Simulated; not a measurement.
# BiBa2Sb2, PBE with spin-orbit coupling: a self-consistent calculation at fixed positions

Program: an electronic-structure code (development build), plane waves with its own PAW datasets. The cell is strained, with displaced atoms. It was generated, and needn't be a real material.

## Input

Lengths are in Å, energies in eV and positions fractional. Keys for the starting density, mixing and convergence are left out.

```yaml
crystal:
  lattice:
    - [-2.500772, 3.94953, 5.088404]
    - [4.862993, 0.02603, -0.087426]
    - [2.542439, 3.854347, -4.994277]
  atoms:
    - { symbol: Bi, position: [0.994693, 0.019122, 0.005564] }
    - { symbol: Ba, position: [0.702185, 0.23514, 0.275747] }
    - { symbol: Ba, position: [0.285035, 0.809744, 0.715247] }
    - { symbol: Sb, position: [0.67221, 0.484988, 0.723867] }
    - { symbol: Sb, position: [0.292285, 0.505689, 0.284918] }
kpoints:
  mp_grid: { grid: [3, 4, 3], shift: [0.5, 0.5, 0.5] }
magnetization:
  noncollinear: true
  spin_orbit: true
scf:
  occupations: { method: fermi_dirac }
hamiltonian:
  pseudopotentials: { kind: paw_fr }
  xc: pbe
basis:
  ecutwfc: 420
```

## Result

- Free energy: -37325.0663 eV per cell, -7465.0133 eV per atom (its zero depends on the PAW datasets)
- Energy extrapolated to zero smearing: -37325.0365 eV per cell
- Valence electrons: 65
- k-points at the start of the run: 18
- Spin: spinor wavefunctions, with every site's spin moment under 0.01 μB

Electrons near each atom are the smooth valence density's integral over a sphere (radii in Å: Bi 1.40, Ba 1.40, Sb 1.40). The spheres may overlap, only waves up to 11 Å⁻¹ are summed, and the values aren't ionic charges.

| Atom | Electrons |
|---|---|
| Bi 1 | 12.83 |
| Ba 2 | 7.36 |
| Ba 3 | 7.37 |
| Sb 4 | 13.10 |
| Sb 5 | 13.10 |

Long-wave Fourier components of the smooth valence density, as its integral over the cell times exp(-iG·r), in electrons:

| h k l | d, Å | Re | Im |
|---|---|---|---|
| 1 0 0 | 6.223 | -0.73 | -0.80 |
| 0 0 1 | 6.077 | 4.89 | -0.36 |
| 1 0 -1 | 4.994 | 23.7 | 3.97 |
| 1 -1 -1 | 4.434 | -9.61 | -0.09 |
| 0 1 0 | 4.309 | -9.46 | -2.33 |
| 0 1 1 | 4.146 | 5.37 | -0.39 |
| 1 -1 0 | 4.104 | 6.65 | 0.23 |
| 1 0 1 | 3.901 | 1.94 | -0.86 |
| 2 -1 -1 | 3.241 | 23.9 | 5.17 |
| 1 -1 -2 | 3.219 | 16.6 | 2.92 |
| 1 1 0 | 3.163 | 22.7 | -0.25 |
| 2 0 0 | 3.111 | -11.2 | -2.92 |
| 0 1 -1 | 3.106 | 16.9 | -1.66 |
| 2 0 -1 | 3.090 | 3.40 | -1.30 |

This state isn't known to be the ground state.
